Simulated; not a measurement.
# Ca4Ga4Pt4, a composed functional: a self-consistent calculation at fixed positions

Program: an electronic-structure code (development build), plane waves with its own PAW datasets. The cell is a slab in vacuum. It was generated, and needn't be a real material.

## Input

Lengths are in Å, energies in eV and positions fractional. Keys for the starting density, mixing and convergence are left out.

```yaml
crystal:
  lattice:
    - [7.546913, 0.0, 0.0]
    - [0.07816, -4.466098, 0.0]
    - [0.0, 0.0, 14.840599]
  atoms:
    - { symbol: Ca, position: [0.687297, 0.282109, 0.360827] }
    - { symbol: Ca, position: [0.167144, 0.751492, 0.122421] }
    - { symbol: Ca, position: [0.807584, 0.2598, 0.12272] }
    - { symbol: Ca, position: [0.316416, 0.810682, 0.37524] }
    - { symbol: Ga, position: [0.109709, 0.292193, 0.447755] }
    - { symbol: Ga, position: [0.572854, 0.752517, 0.03455] }
    - { symbol: Ga, position: [0.415726, 0.271885, 0.195791] }
    - { symbol: Ga, position: [0.931877, 0.719006, 0.287408] }
    - { symbol: Pt, position: [0.41282, 0.252983, 0.021173] }
    - { symbol: Pt, position: [0.944625, 0.809162, 0.455781] }
    - { symbol: Pt, position: [0.13681, 0.253864, 0.281868] }
    - { symbol: Pt, position: [0.570379, 0.773931, 0.218167] }
kpoints:
  mp_grid: { grid: [3, 4, 1], shift: [0.5, 0.0, 0.0] }
magnetization:
  spin_polarized: false
scf:
  occupations: { method: cold, width: 0.1209 }
  lower_state_search: "off"
hamiltonian:
  pseudopotentials: { kind: paw }
  xc: { exchange: r2scan, correlation: pbesol }
basis:
  ecutwfc: 500
```

## Result

- Free energy: -72687.7126 eV per cell, -6057.3094 eV per atom (its zero depends on the PAW datasets)
- Energy extrapolated to zero smearing: -72687.7084 eV per cell
- Valence electrons: 164
- k-points at the start of the run: 7
- Spin: not polarised

Electrons near each atom are the smooth valence density's integral over a sphere (radii in Å: Ca 1.40, Ga 1.40, Pt 1.40). The spheres may overlap, only waves up to 11 Å⁻¹ are summed, and the values aren't ionic charges.

| Atom | Electrons |
|---|---|
| Ca 1 | 8.37 |
| Ca 2 | 8.39 |
| Ca 3 | 8.38 |
| Ca 4 | 8.51 |
| Ga 5 | 12.12 |
| Ga 6 | 11.96 |
| Ga 7 | 12.28 |
| Ga 8 | 12.09 |
| Pt 9 | 16.97 |
| Pt 10 | 17.00 |
| Pt 11 | 17.15 |
| Pt 12 | 17.05 |

Long-wave Fourier components of the smooth valence density, as the integral over the cell of the density times exp(-iG·r), in electrons:

| h k l | d, Å | Re | Im |
|---|---|---|---|
| 0 0 1 | 14.841 | 3.01 | -101 |
| 1 0 0 | 7.546 | -3.13 | -11.3 |
| 0 0 2 | 7.420 | -1.43 | 4.41 |
| 1 0 1 | 6.726 | -55.2 | 0.23 |
| 1 0 -1 | 6.726 | -43.0 | 0.11 |
| 1 0 2 | 5.291 | 3.63 | 27.2 |
| 1 0 -2 | 5.291 | -3.59 | -28.9 |
| 0 0 3 | 4.947 | 5.87 | -14.1 |
| 0 1 0 | 4.466 | 1.37 | -1.09 |
| 0 1 1 | 4.277 | -2.92 | -6.26 |
| 0 1 -1 | 4.277 | -3.29 | -7.49 |
| 1 0 3 | 4.137 | -13.9 | -10.8 |
| 1 0 -3 | 4.137 | -14.0 | 4.00 |
| 1 1 0 | 3.873 | -24.0 | 5.11 |

This state isn't known to be the ground state.
